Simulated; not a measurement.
# N2Th2, r2SCAN with spin-orbit coupling: a self-consistent calculation at fixed positions

Program: an electronic-structure code (development build), plane waves with its own PAW datasets. The cell is strained, with displaced atoms. It was generated, and needn't be a real material.

## Input

Lengths are in Å, energies in eV and positions fractional. Keys for the starting density, mixing and convergence are left out.

```yaml
crystal:
  lattice:
    - [-2.691153, -0.006448, 2.681109]
    - [2.570019, 0.166003, 2.559975]
    - [0.172452, 5.137903, 0.159555]
  atoms:
    - { symbol: "N", position: [0.979746, 0.01312, 0.002071] }
    - { symbol: "N", position: [0.502546, 0.514327, 0.495429] }
    - { symbol: Th, position: [0.015062, 0.008774, 0.490124] }
    - { symbol: Th, position: [0.513974, 0.521842, 0.998011] }
kpoints:
  mp_grid: { grid: [5, 5, 4], shift: [0.0, 0.0, 0.0] }
magnetization:
  noncollinear: true
  spin_orbit: true
scf:
  occupations: { method: gaussian, width: 0.0487 }
hamiltonian:
  pseudopotentials: { kind: paw_fr }
  xc: r2scan
basis:
  ecutwfc: 500
```

## Result

- Free energy: -27202.9439 eV per cell, -6800.7360 eV per atom (its zero depends on the PAW datasets)
- Energy extrapolated to zero smearing: -27202.9424 eV per cell
- Valence electrons: 34
- k-points at the start of the run: 51
- Spin: spinor wavefunctions, with every site's spin moment under 0.01 μB

Electrons near each atom are the smooth valence density's integral over a sphere (radii in Å: N 1.02, Th 1.40). The spheres may overlap, only waves up to 11 Å⁻¹ are summed, and the values aren't ionic charges.

| Atom | Electrons |
|---|---|
| N 1 | 4.86 |
| N 2 | 4.85 |
| Th 3 | 8.60 |
| Th 4 | 8.61 |

Long-wave Fourier components of the smooth valence density, as its integral over the cell times exp(-iG·r), in electrons:

| h k l | d, Å | Re | Im |
|---|---|---|---|
| 0 0 1 | 5.122 | 0.02 | -0.58 |
| 1 0 0 | 3.799 | -0.04 | 0.55 |
| 0 1 0 | 3.616 | 0.04 | 0.47 |
| 0 1 1 | 3.090 | -0.95 | -0.09 |
| 1 0 -1 | 3.056 | -0.82 | 1.37 |
| 1 0 1 | 3.046 | -0.83 | 0.89 |
| 0 1 -1 | 2.835 | -0.12 | 0.28 |
| 1 -1 0 | 2.624 | 11.7 | 0.91 |
| 1 1 0 | 2.615 | 11.6 | -1.22 |
| 0 0 2 | 2.561 | 11.3 | 0.48 |
| 1 -1 -1 | 2.403 | -0.05 | 0.80 |
| 1 1 1 | 2.391 | -0.03 | 0.04 |
| 1 -1 1 | 2.273 | -0.04 | 0.31 |
| 1 1 -1 | 2.271 | 0.01 | 0.45 |

This state isn't known to be the ground state.
